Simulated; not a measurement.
# Sb2Yb2Pd2, PBE: a self-consistent calculation at fixed positions

Program: an electronic-structure code (development build), plane waves with its own PAW datasets. The cell matches entry 7222617 of the Crystallography Open Database, at 1.001 times its volume per atom.

## Input

Lengths are in Å, energies in eV and positions fractional. Keys for the starting density, mixing and convergence are left out.

```yaml
crystal:
  lattice:
    - [3.22926948, 6.45853896, 3.22926948]
    - [3.22926948, 0.0, 3.22926948]
    - [-3.22926948, 0.0, 3.22926948]
  atoms:
    - { symbol: Sb, position: [0.0, 0.5, 0.5] }
    - { symbol: Sb, position: [0.5, 0.5, 0.0] }
    - { symbol: Yb, position: [0.0, 0.0, 0.0], spin: 1.0 }
    - { symbol: Yb, position: [0.5, 0.0, 0.5], spin: 1.0 }
    - { symbol: Pd, position: [0.25, 0.25, 0.0], spin: 1.0 }
    - { symbol: Pd, position: [0.75, 0.25, 0.5], spin: 1.0 }
kpoints:
  mp_grid: { grid: [3, 5, 4], shift: [0.0, 0.0, 0.0] }
magnetization:
  spin_polarized: true
scf:
  occupations: { method: cold, width: 0.0621 }
hamiltonian:
  pseudopotentials: { kind: paw }
  xc: pbe
basis:
  ecutwfc: 420
```

## Result

- Free energy: -54509.7862 eV per cell, -9084.9644 eV per atom (its zero depends on the PAW datasets)
- Energy extrapolated to zero smearing: -54509.7971 eV per cell
- Valence electrons: 114
- k-points at the start of the run: 24
- Spin: collinear
- Total spin moment of the cell: about 0.6 μB

Electrons near each atom are the smooth valence density's integral over a sphere (radii in Å: Sb 1.40, Yb 1.40, Pd 1.40). The spheres may overlap, only waves up to 11 Å⁻¹ are summed, and the values aren't ionic charges. The spin moments are the program's own, from other spheres that don't overlap.

| Atom | Electrons | Spin moment, μB |
|---|---|---|
| Sb 1 | 13.24 | 0.01 |
| Sb 2 | 13.24 | 0.01 |
| Yb 3 | 22.16 | 0.23 |
| Yb 4 | 22.16 | 0.23 |
| Pd 5 | 17.53 | 0.01 |
| Pd 6 | 17.53 | 0.01 |

Long-wave Fourier components of the smooth valence density, as its integral over the cell times exp(-iG·r), in electrons:

| h k l | d, Å | Re | Im |
|---|---|---|---|
| 0 1 0 | 3.729 | 15.9 | -27.0 |
| 1 0 1 | 3.729 | 15.9 | -27.0 |
| 1 0 -1 | 3.729 | 15.9 | -27.0 |
| 2 1 0 | 3.729 | 15.9 | 27.0 |
| 1 1 -1 | 3.229 | 28.4 | 0.00 |
| 1 1 1 | 3.229 | 28.4 | 0.00 |
| 2 0 0 | 3.229 | 28.4 | 0.00 |
| 0 0 2 | 2.283 | 58.3 | 0.00 |
| 1 -1 1 | 2.283 | 58.3 | 0.00 |
| 1 -1 -1 | 2.283 | 58.3 | 0.00 |
| 2 2 0 | 2.283 | 58.3 | 0.00 |
| 3 1 1 | 2.283 | 58.3 | 0.00 |
| 3 1 -1 | 2.283 | 58.3 | 0.00 |
| 1 2 -1 | 1.947 | 11.8 | 14.0 |

This state isn't known to be the ground state.
